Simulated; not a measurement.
# WCl6, RPBE with spin-orbit coupling: a self-consistent calculation at fixed positions

Program: an electronic-structure code (development build), plane waves with its own PAW datasets. The cell is strained, with displaced atoms. It was generated, and needn't be a real material.

## Input

Lengths are in Å, energies in eV and positions fractional. Keys for the starting density, mixing and convergence are left out.

```yaml
crystal:
  lattice:
    - [3.239489, 5.387166, -0.262541]
    - [-2.926155, 5.206262, -0.277009]
    - [-3.017387, 1.390623, 5.454524]
  atoms:
    - { symbol: W, position: [0.024034, 0.985386, 0.000533], spin: 1, spin_axis: [-0.47245, 0.21774, 0.85404] }
    - { symbol: Cl, position: [0.355793, 0.874827, 0.25842] }
    - { symbol: Cl, position: [0.761757, 0.14028, 0.253202] }
    - { symbol: Cl, position: [0.087225, 0.534972, 0.241706] }
    - { symbol: Cl, position: [0.630024, 0.162716, 0.770434] }
    - { symbol: Cl, position: [0.205874, 0.860544, 0.766212] }
    - { symbol: Cl, position: [0.92961, 0.463652, 0.748233] }
kpoints:
  mp_grid: { grid: [4, 4, 3], shift: [0.0, 0.5, 0.0] }
magnetization:
  noncollinear: true
  spin_orbit: true
scf:
  occupations: { method: fermi_dirac }
hamiltonian:
  pseudopotentials: { kind: paw_fr }
  xc: rpbe
basis:
  ecutwfc: 420
```

## Result

- Free energy: -16926.7215 eV per cell, -2418.1031 eV per atom (its zero depends on the PAW datasets)
- Energy extrapolated to zero smearing: -16926.7201 eV per cell
- Valence electrons: 56
- k-points at the start of the run: 48
- Spin: spinor wavefunctions, with every site's spin moment under 0.01 μB

Electrons near each atom are the smooth valence density's integral over a sphere (radii in Å: W 1.40, Cl 1.28). The spheres may overlap, only waves up to 11 Å⁻¹ are summed, and the values aren't ionic charges.

| Atom | Electrons |
|---|---|
| W 1 | 12.75 |
| Cl 2 | 6.32 |
| Cl 3 | 6.20 |
| Cl 4 | 6.23 |
| Cl 5 | 6.30 |
| Cl 6 | 6.37 |
| Cl 7 | 6.22 |

Long-wave Fourier components of the smooth valence density, as its integral over the cell times exp(-iG·r), in electrons:

| h k l | d, Å | Re | Im |
|---|---|---|---|
| 0 0 1 | 5.530 | 12.3 | -0.20 |
| 1 1 0 | 5.177 | 14.1 | 0.68 |
| 1 0 0 | 5.118 | 15.1 | -2.02 |
| 0 1 1 | 4.868 | 13.0 | -0.36 |
| 1 0 -1 | 4.657 | 12.7 | -2.59 |
| 0 1 0 | 4.516 | 12.7 | -0.05 |
| 1 1 1 | 4.255 | 11.8 | 0.90 |
| 1 1 -1 | 3.434 | 6.88 | -0.37 |
| 1 0 1 | 3.234 | 5.61 | -0.56 |
| 0 1 2 | 3.151 | 5.62 | 3.14 |
| 2 1 0 | 3.132 | -4.05 | -1.60 |
| 1 -1 -1 | 3.079 | -1.06 | -2.75 |
| 1 2 1 | 2.976 | -3.30 | 1.01 |
| 1 0 -2 | 2.893 | 3.93 | 0.17 |

This state isn't known to be the ground state.
